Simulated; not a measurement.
# Ba4As4Zn2, r2SCAN with spin-orbit coupling: a self-consistent calculation at fixed positions

Program: an electronic-structure code (development build), plane waves with its own PAW datasets. The cell matches entry 4315625 of the Crystallography Open Database, at 1.016 times its volume per atom.

## Input

Lengths are in Å, energies in eV and positions fractional. Keys for the starting density, mixing and convergence are left out.

```yaml
crystal:
  lattice:
    - [0.0, 0.0, 6.574918]
    - [6.73424, -3.456833, 3.287459]
    - [6.73424, 3.456833, -3.287459]
  atoms:
    - { symbol: Ba, position: [0.30525, 0.05533, 0.66583] }
    - { symbol: Ba, position: [0.69475, 0.94467, 0.33417] }
    - { symbol: Ba, position: [0.19475, 0.66583, 0.05533] }
    - { symbol: Ba, position: [0.80525, 0.33417, 0.94467] }
    - { symbol: As, position: [0.2974, 0.81087, 0.40567] }
    - { symbol: As, position: [0.7026, 0.18913, 0.59433] }
    - { symbol: As, position: [0.2026, 0.40567, 0.81087] }
    - { symbol: As, position: [0.7974, 0.59433, 0.18913] }
    - { symbol: Zn, position: [0.25, 0.5, 0.5] }
    - { symbol: Zn, position: [0.75, 0.5, 0.5] }
kpoints:
  mp_grid: { grid: [4, 3, 3], shift: [0.5, 0.0, 0.0] }
magnetization:
  noncollinear: true
  spin_orbit: true
scf:
  occupations: { method: fermi_dirac, width: 0.0716 }
hamiltonian:
  pseudopotentials: { kind: paw_fr }
  xc: r2scan
basis:
  ecutwfc: 500
```

## Result

- Free energy: -49909.0243 eV per cell, -4990.9024 eV per atom (its zero depends on the PAW datasets)
- Energy extrapolated to zero smearing: -49909.0243 eV per cell
- Valence electrons: 124
- k-points at the start of the run: 12
- Spin: spinor wavefunctions, with every site's spin moment under 0.01 μB

Electrons near each atom are the smooth valence density's integral over a sphere (radii in Å: Ba 1.40, As 1.40, Zn 1.40). The spheres may overlap, only waves up to 11 Å⁻¹ are summed, and the values aren't ionic charges.

| Atom | Electrons |
|---|---|
| Ba 1 | 7.35 |
| Ba 2 | 7.35 |
| Ba 3 | 7.35 |
| Ba 4 | 7.35 |
| As 5 | 14.14 |
| As 6 | 14.14 |
| As 7 | 14.14 |
| As 8 | 14.14 |
| Zn 9 | 11.30 |
| Zn 10 | 11.30 |

Long-wave Fourier components of the smooth valence density, as the integral over the cell of the density times exp(-iG·r), in electrons:

| h k l | d, Å | Re | Im |
|---|---|---|---|
| 0 1 1 | 6.734 | 28.1 | 0.00 |
| 0 0 1 | 6.151 | -27.7 | 0.00 |
| 0 1 0 | 6.151 | -27.7 | 0.00 |
| 1 0 -2 | 3.889 | -25.6 | 0.00 |
| 1 1 1 | 3.889 | -25.6 | 0.00 |
| 1 2 0 | 3.889 | 25.6 | 0.00 |
| 1 -1 -1 | 3.889 | 25.6 | 0.00 |
| 0 1 2 | 3.765 | -18.0 | 0.00 |
| 0 2 1 | 3.765 | -18.0 | 0.00 |
| 0 1 -1 | 3.457 | -32.0 | 0.00 |
| 0 2 2 | 3.367 | -37.5 | 0.00 |
| 2 1 -1 | 3.288 | 41.5 | 0.00 |
| 0 0 2 | 3.075 | 11.9 | 0.00 |
| 0 2 0 | 3.075 | 11.9 | 0.00 |

This state isn't known to be the ground state.
